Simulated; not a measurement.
# V6I2O2, a composed functional: a self-consistent calculation at fixed positions

Program: an electronic-structure code (development build), plane waves with its own PAW datasets. The cell is a slab in vacuum. It was generated, and needn't be a real material.

## Input

Lengths are in Å, energies in eV and positions fractional. Keys for the starting density, mixing and convergence are left out.

```yaml
crystal:
  lattice:
    - [5.450941, 0.0, 0.0]
    - [0.020519, -5.957952, 0.0]
    - [0.0, 0.0, 20.50986497]
  atoms:
    - { symbol: V, position: [0.234714, 0.54336, 0.54072353] }
    - { symbol: V, position: [0.760749, 0.794438, 0.58087798] }
    - { symbol: V, position: [0.243027, 0.03579, 0.53896568] }
    - { symbol: V, position: [0.734075, 0.002086, 0.45611513] }
    - { symbol: V, position: [0.252987, 0.735548, 0.41443471] }
    - { symbol: V, position: [0.734512, 0.513352, 0.46294893] }
    - { symbol: I, position: [0.256251, 0.23864, 0.41501277] }
    - { symbol: I, position: [0.737694, 0.290856, 0.58556529] }
    - { symbol: O, position: [0.978521, 0.784321, 0.49745182] }
    - { symbol: O, position: [0.514261, 0.770894, 0.5016117] }
kpoints:
  mp_grid: { grid: [4, 3, 1], shift: [0.5, 0.5, 0.0] }
magnetization:
  spin_polarized: false
scf:
  occupations: { method: fermi_dirac }
  lower_state_search: "off"
hamiltonian:
  pseudopotentials: { kind: paw }
  xc: { exchange: r2scan, correlation: pbesol }
efield:
  axis: 3
  dipole_correction: true
basis:
  ecutwfc: 500
```

## Result

- Free energy: -33728.7617 eV per cell, -3372.8762 eV per atom (its zero depends on the PAW datasets)
- Energy extrapolated to zero smearing: -33728.5467 eV per cell
- Valence electrons: 124
- k-points at the start of the run: 6
- Spin: not polarised

Electrons near each atom are the smooth valence density's integral over a sphere (radii in Å: V 1.40, I 1.40, O 0.95). The spheres may overlap, only waves up to 11 Å⁻¹ are summed, and the values aren't ionic charges.

| Atom | Electrons |
|---|---|
| V 1 | 11.85 |
| V 2 | 11.94 |
| V 3 | 11.80 |
| V 4 | 12.03 |
| V 5 | 11.75 |
| V 6 | 11.92 |
| I 7 | 15.09 |
| I 8 | 15.07 |
| O 9 | 5.75 |
| O 10 | 5.75 |

Long-wave Fourier components of the smooth valence density, as its integral over the cell times exp(-iG·r), in electrons:

| h k l | d, Å | Re | Im |
|---|---|---|---|
| 0 0 1 | 20.510 | -113 | -0.41 |
| 0 0 2 | 10.255 | 82.9 | 0.54 |
| 0 0 3 | 6.837 | -44.3 | -0.28 |
| 0 1 0 | 5.958 | 1.52 | 5.93 |
| 0 1 1 | 5.721 | -1.19 | -7.90 |
| 0 1 -1 | 5.721 | -1.89 | -6.01 |
| 1 0 0 | 5.451 | -1.78 | 1.13 |
| 1 0 1 | 5.268 | -12.3 | -0.21 |
| 1 0 -1 | 5.268 | 15.5 | -2.26 |
| 0 1 2 | 5.152 | 1.14 | 11.0 |
| 0 1 -2 | 5.152 | 2.00 | 7.96 |
| 0 0 4 | 5.128 | 8.15 | -0.28 |
| 1 0 2 | 4.813 | 20.1 | -0.39 |
| 1 0 -2 | 4.813 | -22.2 | 3.36 |

This state isn't known to be the ground state.
